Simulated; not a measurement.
# Hf3Si4, a composed functional: a self-consistent calculation at fixed positions

Program: an electronic-structure code (development build), plane waves with its own PAW datasets. The cell is a known structure type with other elements put in, at an estimated volume. It was generated, and needn't be a real material.

## Input

Lengths are in Å, energies in eV and positions fractional. Keys for the starting density, mixing and convergence are left out.

```yaml
crystal:
  lattice:
    - [0.0, 0.0, 3.693029]
    - [3.88181, 0.0, 0.0]
    - [1.940905, 8.25917, -1.846514]
  atoms:
    - { symbol: Hf, position: [0.5, 0.0, 0.0] }
    - { symbol: Si, position: [0.375, 0.625, 0.75] }
    - { symbol: Si, position: [0.625, 0.375, 0.25] }
    - { symbol: Hf, position: [0.18, 0.82, 0.36] }
    - { symbol: Hf, position: [0.82, 0.18, 0.64] }
    - { symbol: Si, position: [0.944, 0.556, 0.888] }
    - { symbol: Si, position: [0.056, 0.444, 0.112] }
kpoints:
  mp_grid: { grid: [5, 5, 2], shift: [0.0, 0.0, 0.0] }
magnetization:
  spin_polarized: false
scf:
  occupations: { method: fermi_dirac, width: 0.0112 }
  lower_state_search: "off"
hamiltonian:
  pseudopotentials: { kind: paw }
  xc: { exchange: { rpw86: 0.53, pbe: 0.47 }, correlation: pbe }
basis:
  ecutwfc: 420
```

## Result

- Free energy: -49845.2383 eV per cell, -7120.7483 eV per atom (its zero depends on the PAW datasets)
- Energy extrapolated to zero smearing: -49845.2376 eV per cell
- Valence electrons: 94
- k-points at the start of the run: 26
- Spin: not polarised

Electrons near each atom are the smooth valence density's integral over a sphere (radii in Å: Hf 1.40, Si 1.40). The spheres may overlap, only waves up to 11 Å⁻¹ are summed, and the values aren't ionic charges.

| Atom | Electrons |
|---|---|
| Hf 1 | 24.13 |
| Si 2 | 3.97 |
| Si 3 | 3.97 |
| Hf 4 | 23.90 |
| Hf 5 | 23.90 |
| Si 6 | 4.61 |
| Si 7 | 4.61 |

Long-wave Fourier components of the smooth valence density, as its integral over the cell times exp(-iG·r), in electrons:

| h k l | d, Å | Re | Im |
|---|---|---|---|
| 0 0 1 | 8.259 | -1.52 | 0.00 |
| 0 0 2 | 4.130 | 9.41 | 0.00 |
| 0 1 0 | 3.779 | 30.6 | 0.00 |
| 0 1 1 | 3.779 | 30.6 | 0.00 |
| 1 0 0 | 3.604 | -2.06 | 0.00 |
| 1 0 -1 | 3.604 | -2.07 | 0.00 |
| 0 1 2 | 3.173 | -16.3 | 0.00 |
| 0 1 -1 | 3.173 | -16.3 | 0.00 |
| 1 0 1 | 3.067 | -48.8 | 0.00 |
| 1 0 -2 | 3.067 | -48.8 | 0.00 |
| 0 0 3 | 2.753 | 44.1 | 0.00 |
| 1 1 0 | 2.676 | 15.8 | 0.00 |
| 1 -1 -1 | 2.676 | 15.8 | 0.00 |
| 1 1 1 | 2.545 | -35.8 | 0.00 |

This state isn't known to be the ground state.
